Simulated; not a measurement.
# Bi4Pr2Au2, PBE: a self-consistent calculation at fixed positions

Program: an electronic-structure code (development build), plane waves with its own PAW datasets. The cell is a known structure type with other elements put in, then strained and with its atoms displaced. It was generated, and needn't be a real material.

## Input

Lengths are in Å, energies in eV and positions fractional. Keys for the starting density, mixing and convergence are left out.

```yaml
crystal:
  lattice:
    - [4.40963, -0.112692, -0.043276]
    - [-0.112692, 4.640184, -0.036195]
    - [-0.092711, -0.077542, 10.032285]
  atoms:
    - { symbol: Bi, position: [0.291406, 0.271038, 0.811973] }
    - { symbol: Bi, position: [0.790886, 0.755749, 0.17075] }
    - { symbol: Pr, position: [0.800186, 0.735638, 0.752888] }
    - { symbol: Pr, position: [0.268279, 0.254651, 0.212944] }
    - { symbol: Bi, position: [0.804167, 0.246622, 0.509784] }
    - { symbol: Bi, position: [0.230883, 0.710913, 0.502001] }
    - { symbol: Au, position: [0.705428, 0.261364, 0.990236] }
    - { symbol: Au, position: [0.27923, 0.715328, 0.988796] }
kpoints:
  mp_grid: { grid: [4, 4, 2], shift: [0.5, 0.5, 0.5] }
magnetization:
  spin_polarized: false
scf:
  occupations: { method: fermi_dirac }
  lower_state_search: "off"
hamiltonian:
  pseudopotentials: { kind: paw }
  xc: pbe
basis:
  ecutwfc: 420
```

## Result

- Free energy: -89755.9911 eV per cell, -11219.4989 eV per atom (its zero depends on the PAW datasets)
- Energy extrapolated to zero smearing: -89755.5618 eV per cell
- Valence electrons: 124
- k-points at the start of the run: 16
- Spin: not polarised

Electrons near each atom are the smooth valence density's integral over a sphere (radii in Å: Bi 1.40, Pr 1.40, Au 1.40). The spheres may overlap, only waves up to 11 Å⁻¹ are summed, and the values aren't ionic charges.

| Atom | Electrons |
|---|---|
| Bi 1 | 13.10 |
| Bi 2 | 13.00 |
| Pr 3 | 10.50 |
| Pr 4 | 10.47 |
| Bi 5 | 12.94 |
| Bi 6 | 12.94 |
| Au 7 | 18.03 |
| Au 8 | 17.99 |

Long-wave Fourier components of the smooth valence density, as its integral over the cell times exp(-iG·r), in electrons:

| h k l | d, Å | Re | Im |
|---|---|---|---|
| 0 0 1 | 10.030 | 23.1 | 4.41 |
| 0 0 2 | 5.015 | 22.4 | -3.00 |
| 0 1 0 | 4.635 | -9.01 | -0.57 |
| 1 0 0 | 4.405 | -0.32 | -1.21 |
| 0 1 -1 | 4.234 | -5.58 | 1.73 |
| 0 1 1 | 4.182 | 1.04 | -3.14 |
| 1 0 -1 | 4.063 | -13.7 | 1.11 |
| 1 0 1 | 4.004 | -8.53 | -2.11 |
| 0 1 -2 | 3.432 | -13.7 | 1.78 |
| 0 1 2 | 3.377 | 5.20 | -1.23 |
| 0 0 3 | 3.343 | -13.8 | 2.63 |
| 1 0 -2 | 3.342 | -13.9 | 4.46 |
| 1 0 2 | 3.278 | 8.07 | -3.87 |
| 1 -1 0 | 3.276 | -11.1 | -1.31 |

This state isn't known to be the ground state.
